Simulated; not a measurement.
# S8P8, PBE: a self-consistent calculation at fixed positions

Program: an electronic-structure code (development build), plane waves with its own PAW datasets. The cell is strained, with displaced atoms. It was generated, and needn't be a real material.

## Input

Lengths are in Å, energies in eV and positions fractional. Keys for the starting density, mixing and convergence are left out.

```yaml
crystal:
  lattice:
    - [4.835828, 4.478076, -0.071498]
    - [4.881399, -4.527294, -0.080135]
    - [2.040174, -0.01781, -8.729071]
  atoms:
    - { symbol: S, position: [0.53556, 0.450974, 0.21422] }
    - { symbol: S, position: [0.442249, 0.540921, 0.754721] }
    - { symbol: P, position: [0.537543, 0.781229, 0.121298] }
    - { symbol: P, position: [0.218242, 0.4636, 0.39404] }
    - { symbol: P, position: [0.445709, 0.256483, 0.852921] }
    - { symbol: P, position: [0.759402, 0.52677, 0.624294] }
    - { symbol: S, position: [0.079412, 0.964506, 0.249792] }
    - { symbol: S, position: [0.939359, 0.058116, 0.75135] }
    - { symbol: S, position: [0.530267, 0.894615, 0.345643] }
    - { symbol: S, position: [0.123944, 0.495034, 0.151613] }
    - { symbol: S, position: [0.50334, 0.099953, 0.682313] }
    - { symbol: S, position: [0.905462, 0.482752, 0.865642] }
    - { symbol: P, position: [0.198257, 0.776675, 0.462367] }
    - { symbol: P, position: [0.184083, 0.808015, 0.083105] }
    - { symbol: P, position: [0.806471, 0.216377, 0.581211] }
    - { symbol: P, position: [0.775204, 0.235718, 0.928727] }
kpoints:
  mp_grid: { grid: [3, 3, 2], shift: [0.5, 0.0, 0.5] }
magnetization:
  spin_polarized: false
scf:
  occupations: { method: fermi_dirac }
  lower_state_search: "off"
hamiltonian:
  pseudopotentials: { kind: paw }
  xc: pbe
basis:
  ecutwfc: 420
```

## Result

- Free energy: -13260.4652 eV per cell, -828.7791 eV per atom (its zero depends on the PAW datasets)
- Energy extrapolated to zero smearing: -13260.4510 eV per cell
- Valence electrons: 88
- k-points at the start of the run: 9
- Spin: not polarised

Electrons near each atom are the smooth valence density's integral over a sphere (radii in Å: S 1.32, P 1.39). The spheres may overlap, only waves up to 11 Å⁻¹ are summed, and the values aren't ionic charges.

| Atom | Electrons |
|---|---|
| S 1 | 5.23 |
| S 2 | 5.59 |
| P 3 | 4.47 |
| P 4 | 4.35 |
| P 5 | 5.29 |
| P 6 | 4.55 |
| S 7 | 5.49 |
| S 8 | 5.54 |
| S 9 | 5.19 |
| S 10 | 5.34 |
| S 11 | 5.60 |
| S 12 | 5.56 |
| P 13 | 4.38 |
| P 14 | 4.97 |
| P 15 | 5.06 |
| P 16 | 5.10 |

Long-wave Fourier components of the smooth valence density, as its integral over the cell times exp(-iG·r), in electrons:

| h k l | d, Å | Re | Im |
|---|---|---|---|
| 0 0 1 | 8.696 | 1.85 | 1.81 |
| 0 1 0 | 6.543 | -5.85 | -2.08 |
| 1 0 0 | 6.481 | -4.43 | -0.81 |
| 0 1 1 | 5.715 | 11.1 | -2.10 |
| 1 0 1 | 5.666 | -12.1 | -0.39 |
| 0 1 -1 | 4.848 | -18.6 | -0.54 |
| 1 0 -1 | 4.828 | 14.9 | 0.83 |
| 1 1 0 | 4.714 | 11.6 | 0.38 |
| 1 1 1 | 4.643 | -0.22 | 0.97 |
| 1 -1 0 | 4.503 | -8.18 | 1.08 |
| 0 0 2 | 4.348 | -14.0 | -2.13 |
| 1 -1 -1 | 4.001 | -3.37 | -0.40 |
| 1 -1 1 | 3.996 | 4.32 | -2.54 |
| 0 1 2 | 3.943 | 2.05 | 2.79 |

This state isn't known to be the ground state.
